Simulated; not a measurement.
# S9B3Ca2Na2, a composed functional: a self-consistent calculation at fixed positions

Program: an electronic-structure code (development build), plane waves with its own PAW datasets. The cell is a known structure type with other elements put in, at an estimated volume. It was generated, and needn't be a real material.

## Input

Lengths are in Å, energies in eV and positions fractional. Keys for the starting density, mixing and convergence are left out.

```yaml
crystal:
  lattice:
    - [-5.883282, 0.0, 0.0]
    - [0.0, -6.548287, 4.216687]
    - [0.0, 6.548287, 4.216687]
  atoms:
    - { symbol: S, position: [0.5, 0.879, 0.2752] }
    - { symbol: S, position: [0.5, 0.2752, 0.879] }
    - { symbol: S, position: [0.2747, 0.87226, 0.56374] }
    - { symbol: S, position: [0.7253, 0.56374, 0.87226] }
    - { symbol: S, position: [0.7253, 0.87226, 0.56374] }
    - { symbol: S, position: [0.2747, 0.56374, 0.87226] }
    - { symbol: B, position: [0.5, 0.8768, 0.4672] }
    - { symbol: B, position: [0.5, 0.4672, 0.8768] }
    - { symbol: S, position: [0.0, 0.0437, 0.0437] }
    - { symbol: S, position: [0.0, 0.2116, 0.4142] }
    - { symbol: S, position: [0.0, 0.4142, 0.2116] }
    - { symbol: B, position: [0.0, 0.2273, 0.2273] }
    - { symbol: Ca, position: [0.0, 0.21475, 0.78111] }
    - { symbol: Ca, position: [0.0, 0.78111, 0.21475] }
    - { symbol: Na, position: [0.5, 0.9293, 0.9293] }
    - { symbol: Na, position: [0.0, 0.6154, 0.6154] }
kpoints:
  mp_grid: { grid: [3, 3, 3], shift: [0.5, 0.5, 0.5] }
magnetization:
  spin_polarized: false
scf:
  occupations: { method: fermi_dirac, width: 0.022 }
  lower_state_search: "off"
hamiltonian:
  pseudopotentials: { kind: paw }
  xc: { exchange: { pbe: 0.2, rpbe: 0.8 }, correlation: lda }
basis:
  ecutwfc: 420
```

## Result

- Free energy: -15460.2308 eV per cell, -966.2644 eV per atom (its zero depends on the PAW datasets)
- Energy extrapolated to zero smearing: -15460.2186 eV per cell
- Valence electrons: 101
- k-points at the start of the run: 8
- Spin: not polarised

Electrons near each atom are the smooth valence density's integral over a sphere (radii in Å: S 1.32, B 1.15, Ca 1.40, Na 1.40). The spheres may overlap, only waves up to 11 Å⁻¹ are summed, and the values aren't ionic charges.

| Atom | Electrons |
|---|---|
| S 1 | 5.92 |
| S 2 | 5.92 |
| S 3 | 5.90 |
| S 4 | 5.90 |
| S 5 | 5.90 |
| S 6 | 5.90 |
| B 7 | 5.07 |
| B 8 | 5.07 |
| S 9 | 5.91 |
| S 10 | 5.91 |
| S 11 | 5.91 |
| B 12 | 5.05 |
| Ca 13 | 8.41 |
| Ca 14 | 8.41 |
| Na 15 | 8.22 |
| Na 16 | 8.33 |

Long-wave Fourier components of the smooth valence density, as its integral over the cell times exp(-iG·r), in electrons:

| h k l | d, Å | Re | Im |
|---|---|---|---|
| 0 0 1 | 7.090 | 6.89 | 8.60 |
| 0 1 0 | 7.090 | 6.89 | 8.60 |
| 0 1 -1 | 6.548 | -8.14 | 0.00 |
| 1 0 0 | 5.883 | 15.7 | 0.00 |
| 1 0 1 | 4.528 | -9.26 | -8.97 |
| 1 0 -1 | 4.528 | -9.26 | 8.97 |
| 1 1 0 | 4.528 | -9.26 | -8.97 |
| 1 -1 0 | 4.528 | -9.26 | 8.97 |
| 1 1 -1 | 4.376 | 6.64 | 0.00 |
| 1 -1 1 | 4.376 | 6.64 | 0.00 |
| 0 1 1 | 4.217 | 2.92 | -14.5 |
| 0 1 -2 | 3.877 | -3.15 | 6.61 |
| 0 2 -1 | 3.877 | -3.15 | -6.61 |
| 0 0 2 | 3.545 | -3.32 | 6.13 |

This state isn't known to be the ground state.
